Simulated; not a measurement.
# S8Cs4Pd6, PBE: a self-consistent calculation at fixed positions

Program: an electronic-structure code (development build), plane waves with its own PAW datasets. The cell is a slab in vacuum. It was generated, and needn't be a real material.

## Input

Lengths are in Å, energies in eV and positions fractional. Keys for the starting density, mixing and convergence are left out.

```yaml
crystal:
  lattice:
    - [6.294913, 0.0, 0.0]
    - [-3.011595, 5.345728, 0.0]
    - [0.0, 0.0, 29.625015]
  atoms:
    - { symbol: S, position: [0.496982, 0.821151, 0.121666] }
    - { symbol: S, position: [0.009316, 0.32246, 0.351982] }
    - { symbol: S, position: [0.797559, 0.469219, 0.116345] }
    - { symbol: S, position: [0.353278, 0.015115, 0.354979] }
    - { symbol: S, position: [0.811099, 0.472215, 0.010903] }
    - { symbol: S, position: [0.327426, 0.990687, 0.254744] }
    - { symbol: S, position: [0.480491, 0.816802, 0.016611] }
    - { symbol: S, position: [0.003897, 0.327754, 0.250941] }
    - { symbol: Cs, position: [0.649175, 0.64397, 0.230309] }
    - { symbol: Cs, position: [0.158995, 0.162299, 0.466472] }
    - { symbol: Cs, position: [0.142655, 0.163735, 0.144646] }
    - { symbol: Cs, position: [0.669769, 0.664116, 0.384467] }
    - { symbol: Pd, position: [0.64938, 0.66852, 0.068353], spin: 1.0 }
    - { symbol: Pd, position: [0.155544, 0.153007, 0.308933], spin: 1.0 }
    - { symbol: Pd, position: [0.679384, 0.146444, 0.063135], spin: 1.0 }
    - { symbol: Pd, position: [0.168246, 0.667466, 0.305473], spin: 1.0 }
    - { symbol: Pd, position: [0.138366, 0.66365, 0.063449], spin: 1.0 }
    - { symbol: Pd, position: [0.660555, 0.149559, 0.304225], spin: 1.0 }
kpoints:
  mp_grid: { grid: [4, 4, 1], shift: [0.0, 0.5, 0.0] }
magnetization:
  spin_polarized: true
scf:
  occupations: { method: methfessel_paxton, width: 0.168 }
hamiltonian:
  pseudopotentials: { kind: paw }
  xc: pbe
basis:
  ecutwfc: 420
```

## Result

- Free energy: -71746.3591 eV per cell, -3985.9088 eV per atom (its zero depends on the PAW datasets)
- Energy extrapolated to zero smearing: -71746.3551 eV per cell
- Valence electrons: 192
- k-points at the start of the run: 8
- Spin: collinear, with every site's spin moment under 0.01 μB

Electrons near each atom are the smooth valence density's integral over a sphere (radii in Å: S 1.32, Cs 1.40, Pd 1.40). The spheres may overlap, only waves up to 11 Å⁻¹ are summed, and the values aren't ionic charges.

| Atom | Electrons |
|---|---|
| S 1 | 5.35 |
| S 2 | 5.67 |
| S 3 | 5.40 |
| S 4 | 5.55 |
| S 5 | 5.23 |
| S 6 | 5.46 |
| S 7 | 5.44 |
| S 8 | 5.31 |
| Cs 9 | 6.69 |
| Cs 10 | 6.66 |
| Cs 11 | 6.69 |
| Cs 12 | 6.69 |
| Pd 13 | 17.49 |
| Pd 14 | 17.70 |
| Pd 15 | 17.51 |
| Pd 16 | 17.55 |
| Pd 17 | 17.30 |
| Pd 18 | 17.52 |

Long-wave Fourier components of the smooth valence density, as its integral over the cell times exp(-iG·r), in electrons:

| h k l | d, Å | Re | Im |
|---|---|---|---|
| 0 0 1 | 29.625 | 35.3 | -126 |
| 0 0 2 | 14.812 | -8.06 | -4.49 |
| 0 0 3 | 9.875 | 65.4 | -34.8 |
| 0 0 4 | 7.406 | 3.26 | -96.1 |
| 0 0 5 | 5.925 | -62.2 | -33.0 |
| 1 0 0 | 5.484 | 0.93 | 1.70 |
| 1 0 1 | 5.393 | -20.5 | 22.0 |
| 1 0 -1 | 5.393 | -6.51 | 30.9 |
| 1 -1 0 | 5.364 | -24.4 | 4.66 |
| 0 1 0 | 5.346 | 3.37 | 0.58 |
| 1 -1 1 | 5.278 | -17.2 | 17.8 |
| 1 -1 -1 | 5.278 | -23.3 | -12.8 |
| 0 1 1 | 5.261 | -21.6 | 17.1 |
| 0 1 -1 | 5.261 | -7.96 | 31.3 |

This state isn't known to be the ground state.
